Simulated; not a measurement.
# Co3B2U, r2SCAN: a self-consistent calculation at fixed positions

Program: an electronic-structure code (development build), plane waves with its own PAW datasets. The cell matches entry 1510626 of the Crystallography Open Database, at 1.036 times its volume per atom.

## Input

Lengths are in Å, energies in eV and positions fractional. Keys for the starting density, mixing and convergence are left out.

```yaml
crystal:
  lattice:
    - [2.507139, 4.34249, 0.0]
    - [-2.507139, 4.34249, 0.0]
    - [0.0, 0.0, 3.108123]
  atoms:
    - { symbol: Co, position: [0.5, 0.5, 0.5] }
    - { symbol: Co, position: [0.5, 0.0, 0.5] }
    - { symbol: Co, position: [0.0, 0.5, 0.5] }
    - { symbol: B, position: [0.3333, 0.3334, 0.0] }
    - { symbol: B, position: [0.6666, 0.6667, 0.0] }
    - { symbol: U, position: [0.0, 0.0, 0.0] }
kpoints:
  mp_grid: { grid: [4, 4, 6], shift: [0.0, 0.0, 0.5] }
magnetization:
  spin_polarized: false
scf:
  occupations: { method: fermi_dirac }
  lower_state_search: "off"
hamiltonian:
  pseudopotentials: { kind: paw }
  xc: r2scan
basis:
  ecutwfc: 500
```

## Result

- Free energy: -29808.5491 eV per cell, -4968.0915 eV per atom (its zero depends on the PAW datasets)
- Energy extrapolated to zero smearing: -29808.4528 eV per cell
- Valence electrons: 71
- k-points at the start of the run: 21
- Spin: not polarised

Electrons near each atom are the smooth valence density's integral over a sphere (radii in Å: Co 1.39, B 1.15, U 1.40). The spheres may overlap, only waves up to 11 Å⁻¹ are summed, and the values aren't ionic charges.

| Atom | Electrons |
|---|---|
| Co 1 | 17.36 |
| Co 2 | 17.36 |
| Co 3 | 17.36 |
| B 4 | 2.93 |
| B 5 | 2.93 |
| U 6 | 10.88 |

Long-wave Fourier components of the smooth valence density, as the integral over the cell of the density times exp(-iG·r), in electrons:

| h k l | d, Å | Re | Im |
|---|---|---|---|
| 0 1 0 | 4.343 | -7.98 | 0.00 |
| 1 0 0 | 4.343 | -7.98 | 0.00 |
| 1 1 0 | 4.343 | -7.98 | 0.00 |
| 0 0 1 | 3.108 | -30.0 | 0.00 |
| 0 1 1 | 2.527 | 14.2 | 0.00 |
| 0 1 -1 | 2.527 | 14.2 | 0.00 |
| 1 0 1 | 2.527 | 14.2 | 0.00 |
| 1 0 -1 | 2.527 | 14.2 | 0.00 |
| 1 1 1 | 2.527 | 14.2 | 0.00 |
| 1 1 -1 | 2.527 | 14.2 | 0.00 |
| 1 -1 0 | 2.507 | -5.75 | 0.00 |
| 1 2 0 | 2.507 | -5.75 | 0.00 |
| 2 1 0 | 2.507 | -5.75 | 0.00 |
| 0 2 0 | 2.171 | 32.6 | 0.00 |

This state isn't known to be the ground state. Spin polarisation was switched off, and a magnetic state may lie much lower.
